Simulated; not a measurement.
# Ge8Au4Ho4, r2SCAN: a self-consistent calculation at fixed positions

Program: an electronic-structure code (development build), plane waves with its own PAW datasets. The cell is a known structure type with other elements put in, at an estimated volume. It was generated, and needn't be a real material.

## Input

Lengths are in Å, energies in eV and positions fractional. Keys for the starting density, mixing and convergence are left out.

```yaml
crystal:
  lattice:
    - [0.0, 8.840963, 0.0]
    - [4.360539, 0.0, 0.0]
    - [2.18027, 4.420482, -8.215126]
  atoms:
    - { symbol: Ge, position: [0.42482, 0.42482, 0.15036] }
    - { symbol: Ge, position: [0.57518, 0.57518, 0.84964] }
    - { symbol: Au, position: [0.60165, 0.35253, 0.29494] }
    - { symbol: Au, position: [0.10341, 0.35253, 0.29494] }
    - { symbol: Au, position: [0.39835, 0.64747, 0.70506] }
    - { symbol: Au, position: [0.89659, 0.64747, 0.70506] }
    - { symbol: Ho, position: [0.20244, 0.20244, 0.59512] }
    - { symbol: Ho, position: [0.79756, 0.79756, 0.40488] }
    - { symbol: Ge, position: [0.07463, 0.57463, 0.85074] }
    - { symbol: Ge, position: [0.92537, 0.42537, 0.14926] }
    - { symbol: Ho, position: [0.23683, 0.0, 0.0] }
    - { symbol: Ho, position: [0.76317, 0.0, 0.0] }
    - { symbol: Ge, position: [0.5486, 0.19925, 0.6015] }
    - { symbol: Ge, position: [0.8499, 0.19925, 0.6015] }
    - { symbol: Ge, position: [0.4514, 0.80075, 0.3985] }
    - { symbol: Ge, position: [0.1501, 0.80075, 0.3985] }
kpoints:
  mp_grid: { grid: [3, 4, 3], shift: [0.0, 0.5, 0.0] }
magnetization:
  spin_polarized: false
scf:
  occupations: { method: fermi_dirac, width: 0.0114 }
  lower_state_search: standard
hamiltonian:
  pseudopotentials: { kind: paw }
  xc: r2scan
basis:
  ecutwfc: 500
```

## Result

- Free energy: -132396.4622 eV per cell, -8274.7789 eV per atom (its zero depends on the PAW datasets)
- Energy extrapolated to zero smearing: -132396.4173 eV per cell
- Valence electrons: 272
- k-points at the start of the run: 12
- Spin: not polarised

Electrons near each atom are the smooth valence density's integral over a sphere (radii in Å: Ge 1.40, Au 1.40, Ho 1.40). The spheres may overlap, only waves up to 11 Å⁻¹ are summed, and the values aren't ionic charges.

| Atom | Electrons |
|---|---|
| Ge 1 | 13.04 |
| Ge 2 | 13.04 |
| Au 3 | 18.23 |
| Au 4 | 18.23 |
| Au 5 | 18.23 |
| Au 6 | 18.23 |
| Ho 7 | 18.97 |
| Ho 8 | 18.97 |
| Ge 9 | 13.20 |
| Ge 10 | 13.20 |
| Ho 11 | 18.82 |
| Ho 12 | 18.82 |
| Ge 13 | 13.16 |
| Ge 14 | 13.16 |
| Ge 15 | 13.16 |
| Ge 16 | 13.16 |

Long-wave Fourier components of the smooth valence density, as its integral over the cell times exp(-iG·r), in electrons:

| h k l | d, Å | Re | Im |
|---|---|---|---|
| 0 0 1 | 8.215 | -24.2 | 0.00 |
| 1 0 0 | 7.785 | 4.86 | 0.00 |
| 1 0 1 | 7.785 | 4.86 | 0.00 |
| 1 0 -1 | 4.656 | -0.84 | 0.00 |
| 1 0 2 | 4.656 | -0.84 | 0.00 |
| 2 0 1 | 4.420 | -27.9 | 0.00 |
| 0 1 0 | 4.215 | -19.3 | 0.00 |
| 0 1 1 | 4.215 | -19.3 | 0.00 |
| 0 0 2 | 4.108 | -5.72 | 0.00 |
| 1 1 1 | 3.911 | 8.66 | 0.00 |
| 1 -1 0 | 3.911 | 8.66 | 0.00 |
| 2 0 0 | 3.893 | -4.09 | 0.00 |
| 2 0 2 | 3.893 | -4.09 | 0.00 |
| 1 1 0 | 3.531 | -2.67 | 0.00 |

This state isn't known to be the ground state.
